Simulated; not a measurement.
# PbK2Cl6, HSE06: a self-consistent calculation at fixed positions

Program: an electronic-structure code (development build), plane waves with its own PAW datasets. The cell is a known structure type with other elements put in, at an estimated volume. It was generated, and needn't be a real material.

## Input

Lengths are in Å, energies in eV and positions fractional. Keys for the starting density, mixing and convergence are left out.

```yaml
crystal:
  lattice:
    - [0.0, 5.10994, 5.10994]
    - [5.10994, 0.0, 5.10994]
    - [5.10994, 5.10994, 0.0]
  atoms:
    - { symbol: Pb, position: [0.0, 0.0, 0.0] }
    - { symbol: K, position: [0.25, 0.25, 0.25] }
    - { symbol: K, position: [0.75, 0.75, 0.75] }
    - { symbol: Cl, position: [0.76, 0.24, 0.24] }
    - { symbol: Cl, position: [0.24, 0.76, 0.24] }
    - { symbol: Cl, position: [0.24, 0.76, 0.76] }
    - { symbol: Cl, position: [0.76, 0.24, 0.76] }
    - { symbol: Cl, position: [0.24, 0.24, 0.76] }
    - { symbol: Cl, position: [0.76, 0.76, 0.24] }
kpoints:
  mp_grid: { grid: [2, 2, 2], shift: [0, 0, 0] }
magnetization:
  spin_polarized: false
scf:
  occupations: { method: fermi_dirac, width: 0.0836 }
hamiltonian:
  pseudopotentials: { kind: paw }
  xc: hse06
basis:
  ecutwfc: 420
```

## Result

The hybrid ran on the mesh above. Its free energy and density were then corrected to a 3×3×3 mesh, by adding the change that a PBE run showed between the two meshes.

- Free energy: -21479.8216 eV per cell, -2386.6468 eV per atom (its zero depends on the PAW datasets)
- Valence electrons: 74
- k-points at the start of the run: 3
- Spin: not polarised

Electrons near each atom are the smooth valence density's integral over a sphere (radii in Å: Pb 1.40, K 1.40, Cl 1.28). The spheres may overlap, only waves up to 11 Å⁻¹ are summed, and the values aren't ionic charges.

| Atom | Electrons |
|---|---|
| Pb 1 | 12.13 |
| K 2 | 7.77 |
| K 3 | 7.77 |
| Cl 4 | 6.24 |
| Cl 5 | 6.24 |
| Cl 6 | 6.24 |
| Cl 7 | 6.24 |
| Cl 8 | 6.24 |
| Cl 9 | 6.24 |

Long-wave Fourier components of the smooth valence density, as its integral over the cell times exp(-iG·r), in electrons:

| h k l | d, Å | Re | Im |
|---|---|---|---|
| 0 1 0 | 5.901 | 13.6 | 0.00 |
| 1 0 0 | 5.901 | 13.6 | 0.00 |
| 1 1 1 | 5.901 | 13.6 | 0.00 |
| 0 0 1 | 5.901 | 13.6 | 0.00 |
| 0 1 1 | 5.110 | 8.04 | 0.00 |
| 1 0 1 | 5.110 | 8.04 | 0.00 |
| 1 1 0 | 5.110 | 8.04 | 0.00 |
| 1 -1 0 | 3.613 | 11.6 | 0.00 |
| 1 2 1 | 3.613 | 11.6 | 0.00 |
| 2 1 1 | 3.613 | 11.6 | 0.00 |
| 0 1 -1 | 3.613 | 11.6 | 0.00 |
| 1 0 -1 | 3.613 | 11.6 | 0.00 |
| 1 1 2 | 3.613 | 11.6 | 0.00 |
| 0 2 1 | 3.081 | 7.12 | 0.00 |

This state isn't known to be the ground state.
